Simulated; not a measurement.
# Ge2Zr2Se2, a composed functional: a self-consistent calculation at fixed positions

Program: an electronic-structure code (development build), plane waves with its own PAW datasets. The cell is a known structure type with other elements put in, then strained and with its atoms displaced. It was generated, and needn't be a real material.

## Input

Lengths are in Å, energies in eV and positions fractional. Keys for the starting density, mixing and convergence are left out.

```yaml
crystal:
  lattice:
    - [3.781913, 0.017611, -0.033111]
    - [0.017611, 3.773076, 0.024083]
    - [-0.073376, 0.05337, 8.19185]
  atoms:
    - { symbol: Ge, position: [0.008, 0.000525, 0.996642] }
    - { symbol: Ge, position: [0.492491, 0.494526, 0.998807] }
    - { symbol: Zr, position: [0.009659, 0.494443, 0.274413] }
    - { symbol: Zr, position: [0.498789, 0.992234, 0.716042] }
    - { symbol: Se, position: [0.00671, 0.503606, 0.622869] }
    - { symbol: Se, position: [0.480747, 0.001967, 0.379174] }
kpoints:
  mp_grid: { grid: [5, 5, 3], shift: [0.0, 0.5, 0.0] }
magnetization:
  spin_polarized: false
scf:
  occupations: { method: fermi_dirac }
  lower_state_search: "off"
hamiltonian:
  pseudopotentials: { kind: paw }
  xc: { exchange: r2scan, correlation: pbe }
basis:
  ecutwfc: 500
```

## Result

- Free energy: -27956.1591 eV per cell, -4659.3598 eV per atom (its zero depends on the PAW datasets)
- Energy extrapolated to zero smearing: -27956.1503 eV per cell
- Valence electrons: 84
- k-points at the start of the run: 38
- Spin: not polarised

Electrons near each atom are the smooth valence density's integral over a sphere (radii in Å: Ge 1.40, Zr 1.40, Se 1.40). The spheres may overlap, only waves up to 11 Å⁻¹ are summed, and the values aren't ionic charges.

| Atom | Electrons |
|---|---|
| Ge 1 | 13.10 |
| Ge 2 | 13.10 |
| Zr 3 | 9.92 |
| Zr 4 | 9.94 |
| Se 5 | 15.30 |
| Se 6 | 15.31 |

Long-wave Fourier components of the smooth valence density, as its integral over the cell times exp(-iG·r), in electrons:

| h k l | d, Å | Re | Im |
|---|---|---|---|
| 0 0 1 | 8.190 | 0.77 | 0.40 |
| 0 0 2 | 4.095 | 8.84 | -0.25 |
| 1 0 0 | 3.781 | 0.06 | -3.60 |
| 0 1 0 | 3.773 | 0.00 | -0.17 |
| 1 0 -1 | 3.457 | 1.44 | -2.69 |
| 0 1 1 | 3.444 | -1.36 | -3.47 |
| 1 0 1 | 3.410 | -0.54 | 3.69 |
| 0 1 -1 | 3.410 | 0.35 | 2.50 |
| 1 0 -2 | 2.803 | -1.42 | 16.1 |
| 0 1 2 | 2.793 | 1.04 | 16.9 |
| 0 1 -2 | 2.757 | -0.05 | -17.6 |
| 1 0 2 | 2.754 | 0.44 | -17.2 |
| 0 0 3 | 2.730 | 36.9 | 0.99 |
| 1 1 0 | 2.683 | -12.2 | -0.34 |

This state isn't known to be the ground state.
